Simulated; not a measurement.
# Hg2Ti4Se8, r2SCAN +U: a self-consistent calculation at fixed positions

Program: an electronic-structure code (development build), plane waves with its own PAW datasets. The cell is a known structure type with other elements put in, then strained and with its atoms displaced. It was generated, and needn't be a real material.

## Input

Lengths are in Å, energies in eV and positions fractional. Keys for the starting density, mixing and convergence are left out.

```yaml
crystal:
  lattice:
    - [-0.001542, 5.590209, 5.535934]
    - [5.535987, 0.007283, 5.527109]
    - [5.554596, 5.599993, -0.011326]
  atoms:
    - { symbol: Hg, position: [0.112476, 0.154883, 0.119138] }
    - { symbol: Hg, position: [0.913987, 0.898008, 0.850634] }
    - { symbol: Ti, position: [0.510007, 0.498813, 0.537473] }
    - { symbol: Ti, position: [0.00428, 0.524601, 0.475446] }
    - { symbol: Ti, position: [0.520276, 0.520968, 0.980651] }
    - { symbol: Ti, position: [0.511976, 0.996669, 0.52516] }
    - { symbol: Se, position: [0.255534, 0.265486, 0.25061] }
    - { symbol: Se, position: [0.265118, 0.76678, 0.734744] }
    - { symbol: Se, position: [0.25137, 0.264107, 0.719995] }
    - { symbol: Se, position: [0.705365, 0.258733, 0.742826] }
    - { symbol: Se, position: [0.761226, 0.207511, 0.234532] }
    - { symbol: Se, position: [0.767261, 0.76207, 0.733809] }
    - { symbol: Se, position: [0.224984, 0.740093, 0.259742] }
    - { symbol: Se, position: [0.765013, 0.765826, 0.257886] }
kpoints:
  mp_grid: { grid: [3, 3, 3], shift: [0.5, 0.5, 0.5] }
magnetization:
  spin_polarized: false
scf:
  occupations: { method: gaussian, width: 0.154 }
  lower_state_search: "off"
hamiltonian:
  pseudopotentials: { kind: paw }
  xc: r2scan
  hubbard:
    projectors: all-electron-ortho-atomic
    sites: [{ species: Ti, l: d, u_eff: 5.38 }]
basis:
  ecutwfc: 500
```

## Result

- Free energy: -81490.4455 eV per cell, -5820.7461 eV per atom (its zero depends on the PAW datasets)
- Energy extrapolated to zero smearing: -81490.4415 eV per cell
- Valence electrons: 216
- k-points at the start of the run: 14
- Spin: not polarised

Electrons near each atom are the smooth valence density's integral over a sphere (radii in Å: Hg 1.40, Ti 1.40, Se 1.40). The spheres may overlap, only waves up to 11 Å⁻¹ are summed, and the values aren't ionic charges.

| Atom | Electrons |
|---|---|
| Hg 1 | 18.84 |
| Hg 2 | 18.93 |
| Ti 3 | 10.71 |
| Ti 4 | 10.54 |
| Ti 5 | 10.31 |
| Ti 6 | 10.70 |
| Se 7 | 15.12 |
| Se 8 | 15.42 |
| Se 9 | 15.21 |
| Se 10 | 15.33 |
| Se 11 | 15.28 |
| Se 12 | 15.18 |
| Se 13 | 15.16 |
| Se 14 | 15.16 |

Eigenvalues of the Hubbard occupation matrices (for one spin):

- Ti 3 3d: 0.04 0.06 0.13 0.18 0.87
- Ti 4 3d: 0.07 0.08 0.11 0.42 0.45
- Ti 5 3d: 0.05 0.07 0.07 0.37 0.57
- Ti 6 3d: 0.04 0.05 0.13 0.18 0.90

Long-wave Fourier components of the smooth valence density, as its integral over the cell times exp(-iG·r), in electrons:

| h k l | d, Å | Re | Im |
|---|---|---|---|
| 0 0 1 | 6.433 | -3.37 | 5.63 |
| 1 0 0 | 6.418 | 8.28 | -0.46 |
| 1 1 1 | 6.416 | 7.83 | 2.33 |
| 0 1 0 | 6.404 | 7.33 | -0.60 |
| 1 0 1 | 5.591 | 3.80 | -10.8 |
| 0 1 1 | 5.546 | -2.25 | -5.28 |
| 1 1 0 | 5.537 | 3.94 | 12.8 |
| 1 1 2 | 3.944 | -29.9 | -12.1 |
| 0 1 -1 | 3.935 | 28.5 | -7.64 |
| 2 1 1 | 3.933 | -25.7 | -3.64 |
| 1 -1 0 | 3.932 | 30.6 | 1.73 |
| 1 0 -1 | 3.926 | 28.9 | 11.0 |
| 1 2 1 | 3.911 | -26.1 | 9.81 |
| 1 0 2 | 3.371 | -33.2 | 6.65 |

A later search on this cell and these settings reached a state 29 meV per atom lower, so the state above isn't the ground state.
